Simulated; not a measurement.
# Cl8Pa2, PBE: a self-consistent calculation at fixed positions

Program: an electronic-structure code (development build), plane waves with its own PAW datasets. The cell is a known structure type with other elements put in, at an estimated volume. It was generated, and needn't be a real material.

## Input

Lengths are in Å, energies in eV and positions fractional. Keys for the starting density, mixing and convergence are left out.

```yaml
crystal:
  lattice:
    - [-4.219519, 4.219519, 3.804932]
    - [4.219519, -4.219519, 3.804932]
    - [4.219519, 4.219519, -3.804932]
  atoms:
    - { symbol: Cl, position: [0.361, 0.804, 0.557] }
    - { symbol: Cl, position: [0.804, 0.747, 0.443] }
    - { symbol: Cl, position: [0.747, 0.804, 0.943] }
    - { symbol: Cl, position: [0.804, 0.361, 0.057] }
    - { symbol: Cl, position: [0.639, 0.196, 0.443] }
    - { symbol: Cl, position: [0.196, 0.639, 0.943] }
    - { symbol: Cl, position: [0.253, 0.196, 0.057] }
    - { symbol: Cl, position: [0.196, 0.253, 0.557] }
    - { symbol: Pa, position: [0.125, 0.875, 0.25] }
    - { symbol: Pa, position: [0.875, 0.125, 0.75] }
kpoints:
  mp_grid: { grid: [3, 3, 3], shift: [0.0, 0.0, 0.0] }
magnetization:
  spin_polarized: false
scf:
  occupations: { method: fermi_dirac }
  lower_state_search: "off"
hamiltonian:
  pseudopotentials: { kind: paw }
  xc: pbe
basis:
  ecutwfc: 420
```

## Result

- Free energy: -35950.2126 eV per cell, -3595.0213 eV per atom (its zero depends on the PAW datasets)
- Energy extrapolated to zero smearing: -35949.9241 eV per cell
- Valence electrons: 82
- k-points at the start of the run: 6
- Spin: not polarised

Electrons near each atom are the smooth valence density's integral over a sphere (radii in Å: Cl 1.28, Pa 1.40). The spheres may overlap, only waves up to 11 Å⁻¹ are summed, and the values aren't ionic charges.

| Atom | Electrons |
|---|---|
| Cl 1 | 6.25 |
| Cl 2 | 6.25 |
| Cl 3 | 6.25 |
| Cl 4 | 6.25 |
| Cl 5 | 6.25 |
| Cl 6 | 6.25 |
| Cl 7 | 6.25 |
| Cl 8 | 6.25 |
| Pa 9 | 9.64 |
| Pa 10 | 9.64 |

Long-wave Fourier components of the smooth valence density, as its integral over the cell times exp(-iG·r), in electrons:

| h k l | d, Å | Re | Im |
|---|---|---|---|
| 0 1 0 | 5.652 | 13.1 | 0.00 |
| 0 1 -1 | 5.652 | -13.1 | 0.00 |
| 1 0 0 | 5.652 | 13.1 | 0.00 |
| 1 0 -1 | 5.652 | 13.1 | 0.00 |
| 1 -1 1 | 4.220 | -19.3 | 0.00 |
| 1 -1 -1 | 4.220 | 19.3 | 0.00 |
| 1 0 1 | 3.381 | 1.48 | 0.00 |
| 0 1 1 | 3.381 | -1.48 | 0.00 |
| 0 1 -2 | 3.381 | 1.48 | 0.00 |
| 1 0 -2 | 3.381 | 1.48 | 0.00 |
| 2 -1 0 | 3.381 | 1.48 | 0.00 |
| 1 -2 0 | 3.381 | 1.48 | 0.00 |
| 1 -2 1 | 3.381 | 1.48 | 0.00 |
| 2 -1 -1 | 3.381 | -1.48 | 0.00 |

This state isn't known to be the ground state.
